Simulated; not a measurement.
# N2F6H6Si2, a composed functional: a self-consistent calculation at fixed positions

Program: an electronic-structure code (development build), plane waves with its own PAW datasets. The cell is a known structure type with other elements put in, then strained and with its atoms displaced. It was generated, and needn't be a real material.

## Input

Lengths are in Å, energies in eV and positions fractional. Keys for the starting density, mixing and convergence are left out.

```yaml
crystal:
  lattice:
    - [-5.435057, -0.003046, -0.008506]
    - [-0.003046, -5.417113, 0.013493]
    - [0.009227, 2.696334, 4.914659]
  atoms:
    - { symbol: "N", position: [0.775659, 0.352973, 0.188878] }
    - { symbol: "N", position: [0.231719, 0.846051, 0.180875] }
    - { symbol: F, position: [0.720833, 0.943652, 0.43485] }
    - { symbol: F, position: [0.287293, 0.463311, 0.410942] }
    - { symbol: F, position: [0.512645, 0.421845, 0.822253] }
    - { symbol: F, position: [0.500563, 0.898232, 0.816546] }
    - { symbol: H, position: [0.726909, 0.564898, 0.280186] }
    - { symbol: H, position: [0.282048, 0.710917, 0.269753] }
    - { symbol: H, position: [0.276153, 0.054262, 0.278186] }
    - { symbol: H, position: [0.712571, 0.219562, 0.259491] }
    - { symbol: Si, position: [0.741572, 0.158424, 0.811688] }
    - { symbol: Si, position: [0.244063, 0.638998, 0.822524] }
    - { symbol: H, position: [0.925984, 0.380406, 0.241756] }
    - { symbol: H, position: [0.063798, 0.878683, 0.235124] }
    - { symbol: F, position: [0.994163, 0.393868, 0.771111] }
    - { symbol: F, position: [0.004264, 0.875007, 0.776059] }
kpoints:
  mp_grid: { grid: [4, 4, 4], shift: [0.5, 0.0, 0.5] }
magnetization:
  spin_polarized: false
scf:
  occupations: { method: fermi_dirac }
  lower_state_search: "off"
hamiltonian:
  pseudopotentials: { kind: paw }
  xc: { exchange: r2scan, correlation: pbe }
basis:
  ecutwfc: 500
```

## Result

- Free energy: -7005.0257 eV per cell, -437.8141 eV per atom (its zero depends on the PAW datasets)
- Energy extrapolated to zero smearing: -7005.0070 eV per cell
- Valence electrons: 66
- k-points at the start of the run: 32
- Spin: not polarised

Electrons near each atom are the smooth valence density's integral over a sphere (radii in Å: N 1.02, F 0.96, H 0.66, Si 1.40). The spheres may overlap, only waves up to 11 Å⁻¹ are summed, and the values aren't ionic charges.

| Atom | Electrons |
|---|---|
| N 1 | 5.77 |
| N 2 | 5.68 |
| F 3 | 6.77 |
| F 4 | 6.73 |
| F 5 | 6.81 |
| F 6 | 6.78 |
| H 7 | 0.89 |
| H 8 | 0.80 |
| H 9 | 0.93 |
| H 10 | 0.91 |
| Si 11 | 4.35 |
| Si 12 | 4.59 |
| H 13 | 1.34 |
| H 14 | 1.10 |
| F 15 | 6.80 |
| F 16 | 6.77 |

Long-wave Fourier components of the smooth valence density, as its integral over the cell times exp(-iG·r), in electrons:

| h k l | d, Å | Re | Im |
|---|---|---|---|
| 1 0 0 | 5.435 | -0.69 | 0.70 |
| 0 0 1 | 4.921 | 0.80 | 10.0 |
| 0 1 0 | 4.756 | -1.62 | 2.14 |
| 0 1 -1 | 4.736 | 0.49 | -0.36 |
| 1 0 -1 | 3.654 | 0.71 | -0.98 |
| 1 0 1 | 3.642 | -1.69 | 0.06 |
| 1 -1 0 | 3.580 | -6.52 | 6.59 |
| 1 1 0 | 3.578 | 6.79 | 5.98 |
| 1 1 -1 | 3.575 | 7.64 | -7.68 |
| 1 -1 1 | 3.566 | -7.43 | -8.57 |
| 0 1 1 | 2.812 | -1.32 | 0.02 |
| 0 1 -2 | 2.800 | 2.67 | 1.60 |
| 2 0 0 | 2.717 | 2.36 | -0.04 |
| 0 2 -1 | 2.708 | 2.41 | -0.23 |

This state isn't known to be the ground state.
